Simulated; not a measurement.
# DyNi2P2, a composed functional: a self-consistent calculation at fixed positions

Program: an electronic-structure code (development build), plane waves with its own PAW datasets. The cell is disordered. It was generated, and needn't be a real material.

## Input

Lengths are in Å, energies in eV and positions fractional. Keys for the starting density, mixing and convergence are left out.

```yaml
crystal:
  lattice:
    - [3.596886, -0.348118, -0.736701]
    - [-0.483616, 4.479101, 0.886782]
    - [1.386382, -0.284666, 4.717423]
  atoms:
    - { symbol: Dy, position: [0.389636, 0.373931, 0.298925] }
    - { symbol: Ni, position: [0.732522, 0.510059, 0.766649] }
    - { symbol: Ni, position: [0.798195, 0.961994, 0.133778] }
    - { symbol: P, position: [0.831692, 0.052656, 0.670486] }
    - { symbol: P, position: [0.282467, 0.823696, 0.584922] }
kpoints:
  mp_grid: { grid: [5, 4, 4], shift: [0.5, 0.5, 0.5] }
magnetization:
  spin_polarized: false
scf:
  occupations: { method: fermi_dirac }
  lower_state_search: "off"
hamiltonian:
  pseudopotentials: { kind: paw }
  xc: { exchange: { b88: 0.51, rpw86: 0.49 }, correlation: pbe }
basis:
  ecutwfc: 420
```

## Result

- Free energy: -23891.9530 eV per cell, -4778.3906 eV per atom (its zero depends on the PAW datasets)
- Energy extrapolated to zero smearing: -23891.5752 eV per cell
- Valence electrons: 66
- k-points at the start of the run: 40
- Spin: not polarised

Electrons near each atom are the smooth valence density's integral over a sphere (radii in Å: Dy 1.40, Ni 1.38, P 1.39). The spheres may overlap, only waves up to 11 Å⁻¹ are summed, and the values aren't ionic charges.

| Atom | Electrons |
|---|---|
| Dy 1 | 18.13 |
| Ni 2 | 17.82 |
| Ni 3 | 17.58 |
| P 4 | 5.18 |
| P 5 | 5.10 |

Long-wave Fourier components of the smooth valence density, as its integral over the cell times exp(-iG·r), in electrons:

| h k l | d, Å | Re | Im |
|---|---|---|---|
| 0 0 1 | 4.868 | 2.86 | -6.90 |
| 0 1 0 | 4.431 | -7.09 | -4.76 |
| 1 0 0 | 3.562 | -7.43 | 19.2 |
| 0 1 1 | 3.499 | 0.75 | -9.22 |
| 1 -1 0 | 3.182 | 21.1 | -1.63 |
| 0 1 -1 | 3.092 | 16.3 | 17.1 |
| 1 0 1 | 3.047 | -6.65 | 19.0 |
| 1 0 -1 | 2.728 | 16.3 | 7.75 |
| 1 -1 1 | 2.681 | 20.9 | -8.19 |
| 1 -1 -1 | 2.646 | -16.5 | 20.1 |
| 1 1 0 | 2.494 | 3.92 | 10.9 |
| 0 0 2 | 2.434 | -21.8 | -5.02 |
| 1 1 1 | 2.369 | 29.6 | 3.79 |
| 0 1 2 | 2.254 | 22.5 | -13.2 |

This state isn't known to be the ground state.
